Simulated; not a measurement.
# NaF2, r2SCAN: a self-consistent calculation at fixed positions

Program: an electronic-structure code (development build), plane waves with its own PAW datasets. The cell is a crystal's, with a point defect. It was generated, and needn't be a real material.

## Input

Lengths are in Å, energies in eV and positions fractional. Keys for the starting density, mixing and convergence are left out.

```yaml
crystal:
  lattice:
    - [0.008847, 2.446512, 2.506475]
    - [2.572636, -0.065954, 2.581276]
    - [2.607896, 2.556574, -0.101214]
  atoms:
    - { symbol: Na, position: [0.001029, 0.977792, 0.060106] }
    - { symbol: F, position: [0.192972, 0.269384, 0.282608] }
    - { symbol: F, position: [0.74625, 0.724183, 0.875912] }
kpoints:
  mp_grid: { grid: [6, 6, 6], shift: [0.5, 0.0, 0.5] }
magnetization:
  spin_polarized: false
scf:
  occupations: { method: fermi_dirac }
  lower_state_search: "off"
hamiltonian:
  pseudopotentials: { kind: paw }
  xc: r2scan
basis:
  ecutwfc: 500
```

## Result

- Free energy: -3107.1897 eV per cell, -1035.7299 eV per atom (its zero depends on the PAW datasets)
- Energy extrapolated to zero smearing: -3107.1237 eV per cell
- Valence electrons: 23
- k-points at the start of the run: 108
- Spin: not polarised

Electrons near each atom are the smooth valence density's integral over a sphere (radii in Å: Na 1.40, F 0.96). The spheres may overlap, only waves up to 11 Å⁻¹ are summed, and the values aren't ionic charges.

| Atom | Electrons |
|---|---|
| Na 1 | 8.81 |
| F 2 | 6.56 |
| F 3 | 6.56 |

Long-wave Fourier components of the smooth valence density, as its integral over the cell times exp(-iG·r), in electrons:

| h k l | d, Å | Re | Im |
|---|---|---|---|
| 0 0 1 | 3.064 | 9.07 | -4.00 |
| 0 1 0 | 3.009 | 5.09 | 0.91 |
| 1 1 1 | 2.906 | 3.19 | -0.65 |
| 1 0 0 | 2.892 | 8.34 | 0.29 |
| 1 1 0 | 2.590 | -3.45 | -1.24 |
| 0 1 1 | 2.586 | -2.59 | 3.02 |
| 1 0 1 | 2.530 | -2.70 | 0.35 |
| 0 1 -1 | 1.875 | 10.2 | 5.83 |
| 1 0 -1 | 1.838 | 10.1 | 6.28 |
| 1 1 2 | 1.823 | 8.13 | -6.99 |
| 1 2 1 | 1.821 | 11.5 | -2.33 |
| 1 -1 0 | 1.793 | 11.4 | 0.42 |
| 2 1 1 | 1.751 | 10.5 | -1.75 |
| 1 1 -1 | 1.595 | 2.60 | 1.12 |

This state isn't known to be the ground state.
